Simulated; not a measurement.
# Nb2Cs4Se8Ag2, r2SCAN: a self-consistent calculation at fixed positions

Program: an electronic-structure code (development build), plane waves with its own PAW datasets. The cell matches entry 1509286 of the Crystallography Open Database, at 1.032 times its volume per atom.

## Input

Lengths are in Å, energies in eV and positions fractional. Keys for the starting density, mixing and convergence are left out.

```yaml
crystal:
  lattice:
    - [0.0, 7.31208328, 12.75686471]
    - [3.08690865, 0.0, 12.75686471]
    - [3.08690865, 7.31208328, 0.0]
  atoms:
    - { symbol: Nb, position: [0.625, 0.625, 0.625] }
    - { symbol: Nb, position: [0.375, 0.375, 0.375] }
    - { symbol: Cs, position: [0.1951, 0.1951, 0.5549] }
    - { symbol: Cs, position: [0.5549, 0.5549, 0.1951] }
    - { symbol: Cs, position: [0.8049, 0.8049, 0.4451] }
    - { symbol: Cs, position: [0.4451, 0.4451, 0.8049] }
    - { symbol: Se, position: [0.8025, 0.5593, 0.2507] }
    - { symbol: Se, position: [0.5593, 0.8025, 0.8875] }
    - { symbol: Se, position: [0.8875, 0.2507, 0.5593] }
    - { symbol: Se, position: [0.2507, 0.8875, 0.8025] }
    - { symbol: Se, position: [0.1975, 0.4407, 0.7493] }
    - { symbol: Se, position: [0.4407, 0.1975, 0.1125] }
    - { symbol: Se, position: [0.1125, 0.7493, 0.4407] }
    - { symbol: Se, position: [0.7493, 0.1125, 0.1975] }
    - { symbol: Ag, position: [0.125, 0.125, 0.125] }
    - { symbol: Ag, position: [0.875, 0.875, 0.875] }
kpoints:
  mp_grid: { grid: [3, 3, 3], shift: [0.0, 0.5, 0.5] }
magnetization:
  spin_polarized: false
scf:
  occupations: { method: fermi_dirac }
  lower_state_search: "off"
hamiltonian:
  pseudopotentials: { kind: paw }
  xc: r2scan
basis:
  ecutwfc: 500
```

## Result

- Free energy: -90922.1671 eV per cell, -5682.6354 eV per atom (its zero depends on the PAW datasets)
- Energy extrapolated to zero smearing: -90922.1670 eV per cell
- Valence electrons: 228
- k-points at the start of the run: 8
- Spin: not polarised

Electrons near each atom are the smooth valence density's integral over a sphere (radii in Å: Nb 1.40, Cs 1.40, Se 1.40, Ag 1.40). The spheres may overlap, only waves up to 11 Å⁻¹ are summed, and the values aren't ionic charges.

| Atom | Electrons |
|---|---|
| Nb 1 | 11.38 |
| Nb 2 | 11.38 |
| Cs 3 | 6.68 |
| Cs 4 | 6.68 |
| Cs 5 | 6.68 |
| Cs 6 | 6.68 |
| Se 7 | 15.09 |
| Se 8 | 15.09 |
| Se 9 | 15.09 |
| Se 10 | 15.09 |
| Se 11 | 15.09 |
| Se 12 | 15.09 |
| Se 13 | 15.09 |
| Se 14 | 15.09 |
| Ag 15 | 18.10 |
| Ag 16 | 18.10 |

Long-wave Fourier components of the smooth valence density, as its integral over the cell times exp(-iG·r), in electrons:

| h k l | d, Å | Re | Im |
|---|---|---|---|
| 2 2 0 | 6.378 | -70.3 | 0.00 |
| 0 1 -1 | 6.344 | 68.2 | 0.00 |
| 2 1 1 | 6.344 | -68.2 | 0.00 |
| 0 0 1 | 5.551 | 5.62 | 0.00 |
| 0 1 0 | 5.551 | 5.62 | 0.00 |
| 1 0 0 | 5.551 | 5.62 | 0.00 |
| 1 1 1 | 5.551 | -5.62 | 0.00 |
| 1 1 -1 | 4.728 | -19.9 | 0.00 |
| 1 2 0 | 4.728 | 19.9 | 0.00 |
| 2 1 0 | 4.728 | 19.9 | 0.00 |
| 2 2 1 | 4.728 | 19.9 | 0.00 |
| 2 2 -1 | 3.798 | -40.3 | 0.00 |
| 2 3 0 | 3.798 | -40.3 | 0.00 |
| 3 2 0 | 3.798 | -40.3 | 0.00 |

This state isn't known to be the ground state.
